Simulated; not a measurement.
# Cu4Sc4O8, PBE +U: a self-consistent calculation at fixed positions

Program: an electronic-structure code (development build), plane waves with its own PAW datasets. The cell matches entry 4000159 of the Crystallography Open Database, at 1.048 times its volume per atom.

## Input

Lengths are in Å, energies in eV and positions fractional. Keys for the starting density, mixing and convergence are left out.

```yaml
crystal:
  lattice:
    - [3.26675292, 0.0, 11.58557721]
    - [-1.63337646, 2.82908684, 0.0]
    - [3.26675292, 0.0, -11.58557721]
  atoms:
    - { symbol: Cu, position: [0.29165, 0.6667, 0.04165] }
    - { symbol: Cu, position: [0.79165, 0.6667, 0.54165] }
    - { symbol: Cu, position: [0.2083, 0.3333, 0.4583] }
    - { symbol: Cu, position: [0.7083, 0.3333, 0.9583] }
    - { symbol: Sc, position: [0.0, 0.0, 0.0] }
    - { symbol: Sc, position: [0.5, 0.0, 0.5] }
    - { symbol: Sc, position: [0.25, 0.0, 0.75] }
    - { symbol: Sc, position: [0.75, 0.0, 0.25] }
    - { symbol: O, position: [0.211375, 0.6667, 0.121925] }
    - { symbol: O, position: [0.711375, 0.6667, 0.621925] }
    - { symbol: O, position: [0.128025, 0.3333, 0.538575] }
    - { symbol: O, position: [0.628025, 0.3333, 0.038575] }
    - { symbol: O, position: [0.371925, 0.6667, 0.961375] }
    - { symbol: O, position: [0.871925, 0.6667, 0.461375] }
    - { symbol: O, position: [0.288625, 0.3334, 0.378075] }
    - { symbol: O, position: [0.788625, 0.3334, 0.878075] }
kpoints:
  mp_grid: { grid: [4, 6, 4], shift: [0.5, 0.0, 0.5] }
magnetization:
  spin_polarized: true
scf:
  occupations: { method: cold, width: 0.0443 }
hamiltonian:
  pseudopotentials: { kind: paw }
  xc: pbe
  hubbard:
    projectors: all-electron-ortho-atomic
    sites: [{ species: Cu, l: d, u_eff: 4.25 }]
basis:
  ecutwfc: 420
```

## Result

- Free energy: -39599.2210 eV per cell, -2474.9513 eV per atom (its zero depends on the PAW datasets)
- Energy extrapolated to zero smearing: -39599.2210 eV per cell
- Valence electrons: 168
- k-points at the start of the run: 48
- Spin: collinear, with every site's spin moment under 0.01 μB

Electrons near each atom are the smooth valence density's integral over a sphere (radii in Å: Cu 1.40, Sc 1.40, O 0.95). The spheres may overlap, only waves up to 11 Å⁻¹ are summed, and the values aren't ionic charges.

| Atom | Electrons |
|---|---|
| Cu 1 | 18.88 |
| Cu 2 | 18.88 |
| Cu 3 | 18.88 |
| Cu 4 | 18.88 |
| Sc 5 | 9.84 |
| Sc 6 | 9.84 |
| Sc 7 | 9.83 |
| Sc 8 | 9.83 |
| O 9 | 5.73 |
| O 10 | 5.73 |
| O 11 | 5.73 |
| O 12 | 5.73 |
| O 13 | 5.73 |
| O 14 | 5.73 |
| O 15 | 5.73 |
| O 16 | 5.73 |

Long-wave Fourier components of the smooth valence density, as its integral over the cell times exp(-iG·r), in electrons:

| h k l | d, Å | Re | Im |
|---|---|---|---|
| 2 0 -2 | 5.793 | -14.2 | 0.00 |
| 4 0 -4 | 2.896 | 60.0 | 0.00 |
| 1 0 1 | 2.829 | -21.9 | -0.01 |
| 1 -1 1 | 2.829 | -21.9 | -0.01 |
| 0 1 0 | 2.829 | -21.9 | 0.00 |
| 0 0 2 | 2.748 | 64.0 | 0.02 |
| 0 1 -2 | 2.748 | -64.0 | 0.02 |
| 2 0 0 | 2.748 | -64.0 | -0.02 |
| 2 -1 0 | 2.748 | 64.0 | 0.02 |
| 1 1 -1 | 2.748 | 64.0 | 0.00 |
| 1 -1 -1 | 2.748 | -64.0 | 0.00 |
| 1 0 -3 | 2.542 | 41.5 | 0.00 |
| 1 1 -3 | 2.542 | 41.5 | -0.01 |
| 3 0 -1 | 2.542 | 41.5 | 0.01 |

This state isn't known to be the ground state.
